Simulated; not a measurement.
# KS2Cr, PBE: a self-consistent calculation at fixed positions

Program: an electronic-structure code (development build), plane waves with its own PAW datasets. The cell is a known structure type with other elements put in, at an estimated volume. It was generated, and needn't be a real material.

## Input

Lengths are in Å, energies in eV and positions fractional. Keys for the starting density, mixing and convergence are left out.

```yaml
crystal:
  lattice:
    - [3.82828, 0.0, 0.0]
    - [-1.91414, 3.315395, 0.0]
    - [-1.91414, 1.105132, 7.037655]
  atoms:
    - { symbol: K, position: [0.5, 0.5, 0.5] }
    - { symbol: S, position: [0.263, 0.737, 0.789] }
    - { symbol: S, position: [0.737, 0.263, 0.211] }
    - { symbol: Cr, position: [0.0, 0.0, 0.0] }
kpoints:
  mp_grid: { grid: [6, 6, 3], shift: [0.0, 0.0, 0.5] }
magnetization:
  spin_polarized: false
scf:
  occupations: { method: cold, width: 0.2029 }
  lower_state_search: "off"
hamiltonian:
  pseudopotentials: { kind: paw }
  xc: pbe
basis:
  ecutwfc: 420
```

## Result

- Free energy: -6720.8901 eV per cell, -1680.2225 eV per atom (its zero depends on the PAW datasets)
- Energy extrapolated to zero smearing: -6720.8743 eV per cell
- Valence electrons: 35
- k-points at the start of the run: 34
- Spin: not polarised

Electrons near each atom are the smooth valence density's integral over a sphere (radii in Å: K 1.40, S 1.32, Cr 1.40). The spheres may overlap, only waves up to 11 Å⁻¹ are summed, and the values aren't ionic charges.

| Atom | Electrons |
|---|---|
| K 1 | 7.92 |
| S 2 | 5.22 |
| S 3 | 5.22 |
| Cr 4 | 12.78 |

Long-wave Fourier components of the smooth valence density, as its integral over the cell times exp(-iG·r), in electrons:

| h k l | d, Å | Re | Im |
|---|---|---|---|
| 0 0 1 | 7.038 | 7.49 | 0.00 |
| 0 0 2 | 3.519 | 9.92 | 0.00 |
| 0 1 0 | 3.275 | 3.85 | 0.00 |
| 1 0 0 | 3.275 | 3.85 | 0.00 |
| 1 -1 -1 | 3.275 | 3.85 | 0.00 |
| 1 0 -1 | 3.163 | 9.23 | 0.00 |
| 0 1 1 | 3.163 | 9.23 | 0.00 |
| 1 -1 0 | 3.163 | 9.23 | 0.00 |
| 0 1 -1 | 2.808 | 18.0 | 0.00 |
| 1 0 1 | 2.808 | 18.0 | 0.00 |
| 1 -1 -2 | 2.808 | 18.0 | 0.00 |
| 1 0 -2 | 2.608 | 2.49 | 0.00 |
| 1 -1 1 | 2.608 | 2.49 | 0.00 |
| 0 1 2 | 2.608 | 2.49 | 0.00 |

This state isn't known to be the ground state.
